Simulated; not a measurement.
# MgNa2F6B2, PBE: a self-consistent calculation at fixed positions

Program: an electronic-structure code (development build), plane waves with its own PAW datasets. The cell is a crystal's, with a point defect. It was generated, and needn't be a real material.

## Input

Lengths are in Å, energies in eV and positions fractional. Keys for the starting density, mixing and convergence are left out.

```yaml
crystal:
  lattice:
    - [5.09768, 0.037948, 0.092876]
    - [2.51553, -4.630732, 0.072061]
    - [0.845844, 0.038779, -5.548816]
  atoms:
    - { symbol: Mg, position: [0.002435, 0.99678, 0.517205] }
    - { symbol: Na, position: [0.335628, 0.30533, 0.7735] }
    - { symbol: Na, position: [0.647868, 0.675299, 0.242883] }
    - { symbol: F, position: [0.815949, 0.826047, 0.813154] }
    - { symbol: F, position: [0.373817, 0.790645, 0.708397] }
    - { symbol: F, position: [0.158446, 0.208172, 0.201798] }
    - { symbol: F, position: [0.641174, 0.201029, 0.297447] }
    - { symbol: F, position: [0.827134, 0.330392, 0.776967] }
    - { symbol: F, position: [0.158273, 0.642774, 0.226016] }
    - { symbol: B, position: [0.680716, 0.667313, 0.750929] }
    - { symbol: B, position: [0.307013, 0.318083, 0.267781] }
kpoints:
  mp_grid: { grid: [4, 4, 3], shift: [0.5, 0.5, 0.0] }
magnetization:
  spin_polarized: false
scf:
  occupations: { method: fermi_dirac }
  lower_state_search: "off"
hamiltonian:
  pseudopotentials: { kind: paw }
  xc: pbe
basis:
  ecutwfc: 420
```

## Result

- Free energy: -10057.6985 eV per cell, -914.3362 eV per atom (its zero depends on the PAW datasets)
- Energy extrapolated to zero smearing: -10057.6276 eV per cell
- Valence electrons: 76
- k-points at the start of the run: 24
- Spin: not polarised

Electrons near each atom are the smooth valence density's integral over a sphere (radii in Å: Mg 1.40, Na 1.40, F 0.96, B 1.15). The spheres may overlap, only waves up to 11 Å⁻¹ are summed, and the values aren't ionic charges.

| Atom | Electrons |
|---|---|
| Mg 1 | 9.05 |
| Na 2 | 8.33 |
| Na 3 | 8.35 |
| F 4 | 6.84 |
| F 5 | 6.82 |
| F 6 | 6.94 |
| F 7 | 6.75 |
| F 8 | 6.75 |
| F 9 | 6.76 |
| B 10 | 4.45 |
| B 11 | 5.03 |

Long-wave Fourier components of the smooth valence density, as its integral over the cell times exp(-iG·r), in electrons:

| h k l | d, Å | Re | Im |
|---|---|---|---|
| 0 0 1 | 5.563 | -4.61 | 0.73 |
| 0 1 0 | 4.649 | 1.28 | -1.22 |
| 1 0 0 | 4.464 | 2.17 | 0.60 |
| 1 1 0 | 4.416 | 1.28 | -0.33 |
| 1 0 1 | 3.711 | -5.65 | -0.16 |
| 1 1 1 | 3.661 | -9.18 | 1.85 |
| 0 1 -1 | 3.588 | -7.17 | -3.34 |
| 0 1 1 | 3.547 | -9.22 | 2.80 |
| 1 0 -1 | 3.290 | -1.30 | 0.55 |
| 1 1 -1 | 3.287 | -12.6 | -0.51 |
| 0 0 2 | 2.781 | -34.0 | 1.31 |
| 1 -1 0 | 2.657 | 11.7 | 2.58 |
| 1 2 0 | 2.627 | 11.2 | 1.76 |
| 2 1 0 | 2.527 | 10.7 | 4.09 |

This state isn't known to be the ground state.
